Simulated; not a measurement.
# Ge6U2, PBE: a self-consistent calculation at fixed positions

Program: an electronic-structure code (development build), plane waves with its own PAW datasets. The cell matches entry 1538061 of the Crystallography Open Database, at 1.032 times its volume per atom.

## Input

Lengths are in Å, energies in eV and positions fractional. Keys for the starting density, mixing and convergence are left out.

```yaml
crystal:
  lattice:
    - [4.25021792, 4.25021792, 0.0]
    - [0.0, 4.25021792, 4.25021792]
    - [4.25021792, 0.0, 4.25021792]
  atoms:
    - { symbol: Ge, position: [0.0, 0.5, 0.0] }
    - { symbol: Ge, position: [0.5, 0.0, 0.5] }
    - { symbol: Ge, position: [0.0, 0.0, 0.5] }
    - { symbol: Ge, position: [0.5, 0.5, 0.0] }
    - { symbol: Ge, position: [0.0, 0.5, 0.5] }
    - { symbol: Ge, position: [0.5, 0.0, 0.0] }
    - { symbol: U, position: [0.0, 0.0, 0.0] }
    - { symbol: U, position: [0.5, 0.5, 0.5] }
kpoints:
  mp_grid: { grid: [4, 4, 4], shift: [0.0, 0.0, 0.0] }
magnetization:
  spin_polarized: false
scf:
  occupations: { method: fermi_dirac }
hamiltonian:
  pseudopotentials: { kind: paw }
  xc: pbe
basis:
  ecutwfc: 420
```

## Result

- Free energy: -53953.7248 eV per cell, -6744.2156 eV per atom (its zero depends on the PAW datasets)
- Energy extrapolated to zero smearing: -53953.5771 eV per cell
- Valence electrons: 112
- k-points at the start of the run: 8
- Spin: not polarised

Electrons near each atom are the smooth valence density's integral over a sphere (radii in Å: Ge 1.40, U 1.40). The spheres may overlap, only waves up to 11 Å⁻¹ are summed, and the values aren't ionic charges.

| Atom | Electrons |
|---|---|
| Ge 1 | 12.89 |
| Ge 2 | 12.89 |
| Ge 3 | 12.89 |
| Ge 4 | 12.89 |
| Ge 5 | 12.89 |
| Ge 6 | 12.89 |
| U 7 | 10.86 |
| U 8 | 10.86 |

Long-wave Fourier components of the smooth valence density, as the integral over the cell of the density times exp(-iG·r), in electrons:

| h k l | d, Å | Re | Im |
|---|---|---|---|
| 0 1 1 | 4.250 | -5.62 | 0.00 |
| 1 0 1 | 4.250 | -5.62 | 0.00 |
| 1 1 0 | 4.250 | -5.62 | 0.00 |
| 0 1 -1 | 3.005 | -8.63 | 0.00 |
| 1 0 -1 | 3.005 | -8.63 | 0.00 |
| 1 1 2 | 3.005 | -8.63 | 0.00 |
| 1 2 1 | 3.005 | -8.63 | 0.00 |
| 1 -1 0 | 3.005 | -8.63 | 0.00 |
| 2 1 1 | 3.005 | -8.63 | 0.00 |
| 0 0 2 | 2.454 | 58.1 | 0.00 |
| 0 2 0 | 2.454 | 58.1 | 0.00 |
| 2 0 0 | 2.454 | 58.1 | 0.00 |
| 2 2 2 | 2.454 | 58.1 | 0.00 |
| 0 2 2 | 2.125 | 50.6 | 0.00 |

This state isn't known to be the ground state.
